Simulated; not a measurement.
# Hf4Si4Pd4, PBE: a self-consistent calculation at fixed positions

Program: an electronic-structure code (development build), plane waves with its own PAW datasets. The cell matches entry 1522279 of the Crystallography Open Database, at 0.981 times its volume per atom.

## Input

Lengths are in Å, energies in eV and positions fractional. Keys for the starting density, mixing and convergence are left out.

```yaml
crystal:
  lattice:
    - [6.527467, 0.0, 0.0]
    - [0.0, 3.848921, 0.0]
    - [0.0, 0.0, 7.516026]
  atoms:
    - { symbol: Hf, position: [0.0274, 0.25, 0.1815] }
    - { symbol: Hf, position: [0.4726, 0.75, 0.6815] }
    - { symbol: Hf, position: [0.5274, 0.25, 0.3185] }
    - { symbol: Hf, position: [0.9726, 0.75, 0.8185] }
    - { symbol: Si, position: [0.7645, 0.25, 0.6312] }
    - { symbol: Si, position: [0.7355, 0.75, 0.1312] }
    - { symbol: Si, position: [0.2645, 0.25, 0.8688] }
    - { symbol: Si, position: [0.2355, 0.75, 0.3688] }
    - { symbol: Pd, position: [0.1426, 0.25, 0.559] }
    - { symbol: Pd, position: [0.3574, 0.75, 0.059] }
    - { symbol: Pd, position: [0.6426, 0.25, 0.941] }
    - { symbol: Pd, position: [0.8574, 0.75, 0.441] }
kpoints:
  mp_grid: { grid: [3, 5, 3], shift: [0.0, 0.0, 0.5] }
magnetization:
  spin_polarized: false
scf:
  occupations: { method: fermi_dirac }
  lower_state_search: "off"
hamiltonian:
  pseudopotentials: { kind: paw }
  xc: pbe
basis:
  ecutwfc: 420
```

## Result

- Free energy: -93331.2392 eV per cell, -7777.6033 eV per atom (its zero depends on the PAW datasets)
- Energy extrapolated to zero smearing: -93331.1981 eV per cell
- Valence electrons: 192
- k-points at the start of the run: 12
- Spin: not polarised

Electrons near each atom are the smooth valence density's integral over a sphere (radii in Å: Hf 1.40, Si 1.40, Pd 1.40). The spheres may overlap, only waves up to 11 Å⁻¹ are summed, and the values aren't ionic charges.

| Atom | Electrons |
|---|---|
| Hf 1 | 24.03 |
| Hf 2 | 24.03 |
| Hf 3 | 24.03 |
| Hf 4 | 24.03 |
| Si 5 | 3.89 |
| Si 6 | 3.89 |
| Si 7 | 3.89 |
| Si 8 | 3.89 |
| Pd 9 | 17.66 |
| Pd 10 | 17.66 |
| Pd 11 | 17.66 |
| Pd 12 | 17.66 |

Long-wave Fourier components of the smooth valence density, as its integral over the cell times exp(-iG·r), in electrons:

| h k l | d, Å | Re | Im |
|---|---|---|---|
| 1 0 1 | 4.928 | 0.29 | 0.00 |
| 1 0 -1 | 4.928 | 0.29 | 0.00 |
| 0 0 2 | 3.758 | -12.2 | 0.00 |
| 0 1 1 | 3.426 | -45.3 | 0.00 |
| 0 1 -1 | 3.426 | 45.3 | 0.00 |
| 2 0 0 | 3.264 | 52.7 | 0.00 |
| 1 0 2 | 3.257 | -30.1 | 0.00 |
| 1 0 -2 | 3.257 | 30.1 | 0.00 |
| 1 1 1 | 3.033 | 26.1 | 0.00 |
| 1 1 -1 | 3.033 | 26.1 | 0.00 |
| 1 -1 1 | 3.033 | -26.1 | 0.00 |
| 1 -1 -1 | 3.033 | -26.1 | 0.00 |
| 2 0 1 | 2.994 | -5.43 | 0.00 |
| 2 0 -1 | 2.994 | 5.43 | 0.00 |

This state isn't known to be the ground state.
